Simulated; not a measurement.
# Zr8O16, PBE +U: a self-consistent calculation at fixed positions

Program: an electronic-structure code (development build), plane waves with its own PAW datasets. The cell is a crystal's, with a point defect. It was generated, and needn't be a real material.

## Input

Lengths are in Å, energies in eV and positions fractional. Keys for the starting density, mixing and convergence are left out.

```yaml
crystal:
  lattice:
    - [0.0, 5.05239705, 5.05239705]
    - [5.05239705, 0.0, 5.05239705]
    - [5.05239705, 5.05239705, 0.0]
  atoms:
    - { symbol: Zr, position: [0.005915739, 0.005915739, 0.005915739] }
    - { symbol: Zr, position: [0.005915739, 0.005915739, 0.482252782] }
    - { symbol: Zr, position: [0.005915739, 0.482252782, 0.005915739] }
    - { symbol: Zr, position: [0.0, 0.5, 0.5] }
    - { symbol: Zr, position: [0.482252782, 0.005915739, 0.005915739] }
    - { symbol: Zr, position: [0.5, 0.0, 0.5] }
    - { symbol: Zr, position: [0.5, 0.5, 0.0] }
    - { symbol: Zr, position: [0.5, 0.5, 0.5] }
    - { symbol: O, position: [0.125, 0.125, 0.125] }
    - { symbol: O, position: [0.125, 0.125, 0.625] }
    - { symbol: O, position: [0.125, 0.625, 0.125] }
    - { symbol: O, position: [0.125, 0.625, 0.625] }
    - { symbol: O, position: [0.625, 0.125, 0.125] }
    - { symbol: O, position: [0.625, 0.125, 0.625] }
    - { symbol: O, position: [0.625, 0.625, 0.125] }
    - { symbol: O, position: [0.625, 0.625, 0.625] }
    - { symbol: O, position: [0.375, 0.375, 0.375] }
    - { symbol: O, position: [0.375, 0.375, 0.875] }
    - { symbol: O, position: [0.375, 0.875, 0.375] }
    - { symbol: O, position: [0.375, 0.875, 0.875] }
    - { symbol: O, position: [0.875, 0.375, 0.375] }
    - { symbol: O, position: [0.875, 0.375, 0.875] }
    - { symbol: O, position: [0.875, 0.875, 0.375] }
    - { symbol: O, position: [0.875, 0.875, 0.875], spin: 1.0 }
kpoints:
  mp_grid: { grid: [3, 3, 3], shift: [0.0, 0.0, 0.0] }
magnetization:
  spin_polarized: true
scf:
  occupations: { method: gaussian, width: 0.0107 }
hamiltonian:
  pseudopotentials: { kind: paw }
  xc: pbe
  hubbard:
    projectors: all-electron-ortho-atomic
    sites: [{ species: O, l: p, u_eff: 5.75 }]
basis:
  ecutwfc: 420
total_charge: 1
```

## Result

- Free energy: -42564.1683 eV per cell, -1773.5070 eV per atom (its zero depends on the PAW datasets)
- Energy extrapolated to zero smearing: -42564.1683 eV per cell
- Valence electrons: 191
- k-points at the start of the run: 14 (the crystal's symmetry wasn't imposed)
- Spin: collinear
- Total spin moment of the cell: about 1.0 μB

Electrons near each atom are the smooth valence density's integral over a sphere (radii in Å: Zr 1.40, O 0.95). The spheres may overlap, only waves up to 11 Å⁻¹ are summed, and the values aren't ionic charges. The spin moments are the program's own, from other spheres that don't overlap.

| Atom | Electrons | Spin moment, μB |
|---|---|---|
| Zr 1 | 10.12 | 0.00 |
| Zr 2 | 10.11 | 0.00 |
| Zr 3 | 10.12 | 0.00 |
| Zr 4 | 10.07 | 0.00 |
| Zr 5 | 10.12 | 0.00 |
| Zr 6 | 10.07 | 0.00 |
| Zr 7 | 10.07 | 0.00 |
| Zr 8 | 10.07 | 0.00 |
| O 9 | 5.99 | 0.02 |
| O 10 | 5.87 | 0.00 |
| O 11 | 5.85 | 0.10 |
| O 12 | 5.87 | 0.00 |
| O 13 | 5.87 | 0.00 |
| O 14 | 5.85 | 0.10 |
| O 15 | 5.87 | 0.00 |
| O 16 | 5.89 | 0.00 |
| O 17 | 5.88 | 0.02 |
| O 18 | 5.90 | 0.00 |
| O 19 | 5.90 | 0.00 |
| O 20 | 5.90 | 0.00 |
| O 21 | 5.90 | 0.00 |
| O 22 | 5.90 | 0.00 |
| O 23 | 5.90 | 0.00 |
| O 24 | 5.61 | 0.73 |

Long-wave Fourier components of the smooth valence density, as its integral over the cell times exp(-iG·r), in electrons:

| h k l | d, Å | Re | Im |
|---|---|---|---|
| 0 0 1 | 5.834 | -0.12 | -2.14 |
| 0 1 0 | 5.834 | -0.13 | -2.14 |
| 1 0 0 | 5.834 | -0.13 | -2.14 |
| 1 1 1 | 5.834 | 0.13 | -2.14 |
| 0 1 1 | 5.052 | 0.00 | -2.75 |
| 1 0 1 | 5.052 | 0.00 | -2.59 |
| 1 1 0 | 5.052 | 0.00 | -2.75 |
| 1 2 1 | 3.573 | 0.21 | 0.00 |
| 2 1 1 | 3.573 | 0.04 | 0.00 |
| 0 1 -1 | 3.573 | -0.03 | 0.00 |
| 1 0 -1 | 3.573 | -0.22 | 0.00 |
| 1 1 2 | 3.573 | 0.03 | 0.00 |
| 1 -1 0 | 3.573 | -0.04 | 0.00 |
| 0 1 2 | 3.047 | 0.02 | -0.59 |

This state isn't known to be the ground state.
